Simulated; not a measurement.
# H8N4Na4, a composed functional: a self-consistent calculation at fixed positions

Program: an electronic-structure code (development build), plane waves with its own PAW datasets. The cell matches entry 1527862 of the Crystallography Open Database, at 1.046 times its volume per atom.

## Input

Lengths are in Å, energies in eV and positions fractional. Keys for the starting density, mixing and convergence are left out.

```yaml
crystal:
  lattice:
    - [0.0, 5.30722457, 4.09157778]
    - [4.54230611, 0.0, 4.09157778]
    - [4.54230611, 5.30722457, 0.0]
  atoms:
    - { symbol: H, position: [0.218, 0.412, 0.668] }
    - { symbol: H, position: [0.412, 0.218, 0.702] }
    - { symbol: H, position: [0.702, 0.668, 0.412] }
    - { symbol: H, position: [0.668, 0.702, 0.218] }
    - { symbol: H, position: [0.032, 0.838, 0.582] }
    - { symbol: H, position: [0.838, 0.032, 0.548] }
    - { symbol: H, position: [0.548, 0.582, 0.838] }
    - { symbol: H, position: [0.582, 0.548, 0.032] }
    - { symbol: "N", position: [0.2365, 0.2365, 0.7635] }
    - { symbol: "N", position: [0.7635, 0.7635, 0.2365] }
    - { symbol: "N", position: [0.0135, 0.0135, 0.4865] }
    - { symbol: "N", position: [0.4865, 0.4865, 0.0135] }
    - { symbol: Na, position: [0.1452, 0.8548, 0.1452] }
    - { symbol: Na, position: [0.8548, 0.1452, 0.8548] }
    - { symbol: Na, position: [0.1048, 0.3952, 0.1048] }
    - { symbol: Na, position: [0.3952, 0.1048, 0.3952] }
kpoints:
  mp_grid: { grid: [4, 4, 4], shift: [0.0, 0.0, 0.0] }
magnetization:
  spin_polarized: false
scf:
  occupations: { method: methfessel_paxton, width: 0.0134 }
  lower_state_search: "off"
hamiltonian:
  pseudopotentials: { kind: paw }
  xc: { exchange: r2scan, correlation: pbe }
basis:
  ecutwfc: 500
```

## Result

- Free energy: -7627.7807 eV per cell, -476.7363 eV per atom (its zero depends on the PAW datasets)
- Energy extrapolated to zero smearing: -7627.7807 eV per cell
- Valence electrons: 64
- k-points at the start of the run: 18
- Spin: not polarised

Electrons near each atom are the smooth valence density's integral over a sphere (radii in Å: H 0.66, N 1.02, Na 1.40). The spheres may overlap, only waves up to 11 Å⁻¹ are summed, and the values aren't ionic charges.

| Atom | Electrons |
|---|---|
| H 1 | 1.11 |
| H 2 | 1.11 |
| H 3 | 1.11 |
| H 4 | 1.11 |
| H 5 | 1.11 |
| H 6 | 1.11 |
| H 7 | 1.11 |
| H 8 | 1.11 |
| N 9 | 5.41 |
| N 10 | 5.41 |
| N 11 | 5.41 |
| N 12 | 5.41 |
| Na 13 | 8.31 |
| Na 14 | 8.31 |
| Na 15 | 8.31 |
| Na 16 | 8.31 |

Long-wave Fourier components of the smooth valence density, as its integral over the cell times exp(-iG·r), in electrons:

| h k l | d, Å | Re | Im |
|---|---|---|---|
| 0 0 1 | 5.276 | 9.20 | -9.20 |
| 0 1 0 | 5.276 | 9.20 | -9.20 |
| 1 0 0 | 5.276 | 9.20 | -9.20 |
| 1 1 1 | 5.276 | 9.20 | 9.20 |
| 1 1 2 | 3.451 | 12.5 | 0.00 |
| 1 -1 0 | 3.451 | 12.5 | 0.00 |
| 0 1 -1 | 3.240 | -24.8 | 0.00 |
| 2 1 1 | 3.240 | -24.8 | 0.00 |
| 1 0 2 | 3.058 | -11.8 | -11.8 |
| 1 -1 1 | 3.058 | -11.8 | 11.8 |
| 2 0 1 | 3.058 | -11.8 | -11.8 |
| 2 1 2 | 3.058 | -11.8 | 11.8 |
| 1 0 -1 | 3.040 | 9.74 | 0.00 |
| 1 2 1 | 3.040 | 9.74 | 0.00 |

This state isn't known to be the ground state.
